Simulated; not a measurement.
# K4I3F, RPBE: a self-consistent calculation at fixed positions

Program: an electronic-structure code (development build), plane waves with its own PAW datasets. The cell is a known structure type with other elements put in, at an estimated volume. It was generated, and needn't be a real material.

## Input

Lengths are in Å, energies in eV and positions fractional. Keys for the starting density, mixing and convergence are left out.

```yaml
crystal:
  lattice:
    - [6.938554, 0.0, 0.0]
    - [0.0, 6.938554, 0.0]
    - [0.0, 0.0, 6.938554]
  atoms:
    - { symbol: K, position: [0.0, 0.0, 0.0] }
    - { symbol: K, position: [0.5, 0.5, 0.0] }
    - { symbol: K, position: [0.5, 0.0, 0.5] }
    - { symbol: K, position: [0.0, 0.5, 0.5] }
    - { symbol: I, position: [0.0, 0.5, 0.0] }
    - { symbol: I, position: [0.0, 0.0, 0.5] }
    - { symbol: I, position: [0.5, 0.0, 0.0] }
    - { symbol: F, position: [0.5, 0.5, 0.5] }
kpoints:
  mp_grid: { grid: [3, 3, 3], shift: [0.5, 0.5, 0.5] }
magnetization:
  spin_polarized: false
scf:
  occupations: { method: fermi_dirac }
  lower_state_search: "off"
hamiltonian:
  pseudopotentials: { kind: paw }
  xc: rpbe
basis:
  ecutwfc: 420
```

## Result

- Free energy: -29555.5860 eV per cell, -3694.4482 eV per atom (its zero depends on the PAW datasets)
- Energy extrapolated to zero smearing: -29555.5860 eV per cell
- Valence electrons: 94
- k-points at the start of the run: 4
- Spin: not polarised

Electrons near each atom are the smooth valence density's integral over a sphere (radii in Å: K 1.40, I 1.40, F 0.96). The spheres may overlap, only waves up to 11 Å⁻¹ are summed, and the values aren't ionic charges.

| Atom | Electrons |
|---|---|
| K 1 | 7.85 |
| K 2 | 7.81 |
| K 3 | 7.81 |
| K 4 | 7.81 |
| I 5 | 15.18 |
| I 6 | 15.18 |
| I 7 | 15.18 |
| F 8 | 6.62 |

Long-wave Fourier components of the smooth valence density, as its integral over the cell times exp(-iG·r), in electrons:

| h k l | d, Å | Re | Im |
|---|---|---|---|
| 0 0 1 | 6.939 | 8.38 | 0.00 |
| 0 1 0 | 6.939 | 8.38 | 0.00 |
| 1 0 0 | 6.939 | 8.38 | 0.00 |
| 0 1 1 | 4.906 | -7.11 | 0.00 |
| 0 1 -1 | 4.906 | -7.11 | 0.00 |
| 1 0 1 | 4.906 | -7.11 | 0.00 |
| 1 0 -1 | 4.906 | -7.11 | 0.00 |
| 1 1 0 | 4.906 | -7.11 | 0.00 |
| 1 -1 0 | 4.906 | -7.11 | 0.00 |
| 1 1 1 | 4.006 | -19.2 | 0.00 |
| 1 1 -1 | 4.006 | -19.2 | 0.00 |
| 1 -1 1 | 4.006 | -19.2 | 0.00 |
| 1 -1 -1 | 4.006 | -19.2 | 0.00 |
| 0 0 2 | 3.469 | 63.0 | 0.00 |

This state isn't known to be the ground state.
